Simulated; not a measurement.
# TlNiF4, a composed functional: a self-consistent calculation at fixed positions

Program: an electronic-structure code (development build), plane waves with its own PAW datasets. The cell is a known structure type with other elements put in, at an estimated volume. It was generated, and needn't be a real material.

## Input

Lengths are in Å, energies in eV and positions fractional. Keys for the starting density, mixing and convergence are left out.

```yaml
crystal:
  lattice:
    - [3.56405437, 0.0, 0.0]
    - [0.0, 3.56405437, 0.0]
    - [0.0, 0.0, 6.2640512]
  atoms:
    - { symbol: Tl, position: [0.5, 0.5, 0.5] }
    - { symbol: Ni, position: [0.0, 0.0, 0.0], spin: 2.0 }
    - { symbol: F, position: [0.5, 0.0, 0.0] }
    - { symbol: F, position: [0.0, 0.5, 0.0] }
    - { symbol: F, position: [0.0, 0.0, 0.2737] }
    - { symbol: F, position: [0.0, 0.0, 0.7263] }
kpoints:
  mp_grid: { grid: [5, 5, 3], shift: [0, 0, 0] }
magnetization:
  spin_polarized: true
scf:
  occupations: { method: fermi_dirac }
hamiltonian:
  pseudopotentials: { kind: paw }
  xc: { exchange: pbe, correlation: pbe, exx: { coeff: 0.371 } }
basis:
  ecutwfc: 420
```

## Result

- Free energy: -20514.8558 eV per cell, -3419.1426 eV per atom (its zero depends on the PAW datasets)
- Energy extrapolated to zero smearing: -20514.8558 eV per cell
- Valence electrons: 59
- k-points at the start of the run: 12
- Spin: collinear
- Total spin moment of the cell: about 1.0 μB

Electrons near each atom are the smooth valence density's integral over a sphere (radii in Å: Tl 1.40, Ni 1.38, F 0.96). The spheres may overlap, only waves up to 11 Å⁻¹ are summed, and the values aren't ionic charges. The spin moments are the program's own, from other spheres that don't overlap.

| Atom | Electrons | Spin moment, μB |
|---|---|---|
| Tl 1 | 11.06 | 0.00 |
| Ni 2 | 20.18 | 0.88 |
| F 3 | 6.90 | 0.07 |
| F 4 | 6.90 | 0.07 |
| F 5 | 6.81 | -0.03 |
| F 6 | 6.81 | -0.03 |

Long-wave Fourier components of the smooth valence density, as its integral over the cell times exp(-iG·r), in electrons:

| h k l | d, Å | Re | Im |
|---|---|---|---|
| 0 0 1 | 6.264 | 17.0 | 0.00 |
| 0 1 0 | 3.564 | 18.0 | 0.00 |
| 1 0 0 | 3.564 | 18.0 | 0.00 |
| 0 0 2 | 3.132 | 21.3 | 0.00 |
| 0 1 1 | 3.098 | 18.9 | 0.00 |
| 0 1 -1 | 3.098 | 18.9 | 0.00 |
| 1 0 1 | 3.098 | 18.9 | 0.00 |
| 1 0 -1 | 3.098 | 18.9 | 0.00 |
| 1 1 0 | 2.520 | 17.7 | 0.00 |
| 1 -1 0 | 2.520 | 17.7 | 0.00 |
| 0 1 2 | 2.353 | -2.53 | 0.00 |
| 0 1 -2 | 2.353 | -2.53 | 0.00 |
| 1 0 2 | 2.353 | -2.53 | 0.00 |
| 1 0 -2 | 2.353 | -2.53 | 0.00 |

This state isn't known to be the ground state.
